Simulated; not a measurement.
# Y2, a composed functional: a self-consistent calculation at fixed positions

Program: an electronic-structure code (development build), plane waves with its own PAW datasets. The system is an isolated atom, molecule or cluster in a periodic box.

## Input

Lengths are in Å, energies in eV and positions fractional. Keys for the starting density, mixing and convergence are left out.

```yaml
crystal:
  lattice:
    - [14.806994, 0.0, 0.0]
    - [0.0, 10.445821, 0.0]
    - [0.0, 0.0, 12.540766]
  atoms:
    - { symbol: "Y", position: [0.107036, 0.190159, 0.614637] }
    - { symbol: "Y", position: [0.845221, 0.341983, 0.411435] }
kpoints:
  mp_grid: { grid: [1, 1, 1], shift: [0.0, 0.0, 0.0] }
magnetization:
  spin_polarized: false
scf:
  occupations: { method: fermi_dirac }
  lower_state_search: "off"
hamiltonian:
  pseudopotentials: { kind: paw }
  xc: { exchange: slater, correlation: pbe }
basis:
  ecutwfc: 420
```

## Result

- Free energy: -7392.2900 eV per cell, -3696.1450 eV per atom (its zero depends on the PAW datasets)
- Energy extrapolated to zero smearing: -7392.0090 eV per cell
- Valence electrons: 22
- k-points at the start of the run: 1
- Spin: not polarised

Electrons near each atom are the smooth valence density's integral over a sphere (radii in Å: Y 1.40). The spheres may overlap, only waves up to 11 Å⁻¹ are summed, and the values aren't ionic charges.

| Atom | Electrons |
|---|---|
| Y 1 | 8.65 |
| Y 2 | 8.65 |

Long-wave Fourier components of the smooth valence density, as its integral over the cell times exp(-iG·r), in electrons:

| h k l | d, Å | Re | Im |
|---|---|---|---|
| 1 0 0 | 14.807 | 14.2 | 2.14 |
| 0 0 1 | 12.541 | -16.6 | 1.36 |
| 0 1 0 | 10.446 | -1.80 | -17.8 |
| 1 0 1 | 9.570 | -2.29 | -0.16 |
| 1 0 -1 | 9.570 | -18.9 | -4.47 |
| 1 1 0 | 8.536 | 0.89 | -18.1 |
| 1 -1 0 | 8.536 | -1.31 | 5.10 |
| 0 1 1 | 8.026 | 3.40 | 18.4 |
| 0 1 -1 | 8.026 | 0.16 | 8.42 |
| 2 0 0 | 7.404 | -1.19 | -0.37 |
| 1 1 1 | 7.056 | 0.33 | 10.2 |
| 1 1 -1 | 7.056 | -2.28 | 17.3 |
| 1 -1 1 | 7.056 | -1.07 | 6.29 |
| 1 -1 -1 | 7.056 | 4.71 | -13.6 |

This state isn't known to be the ground state.
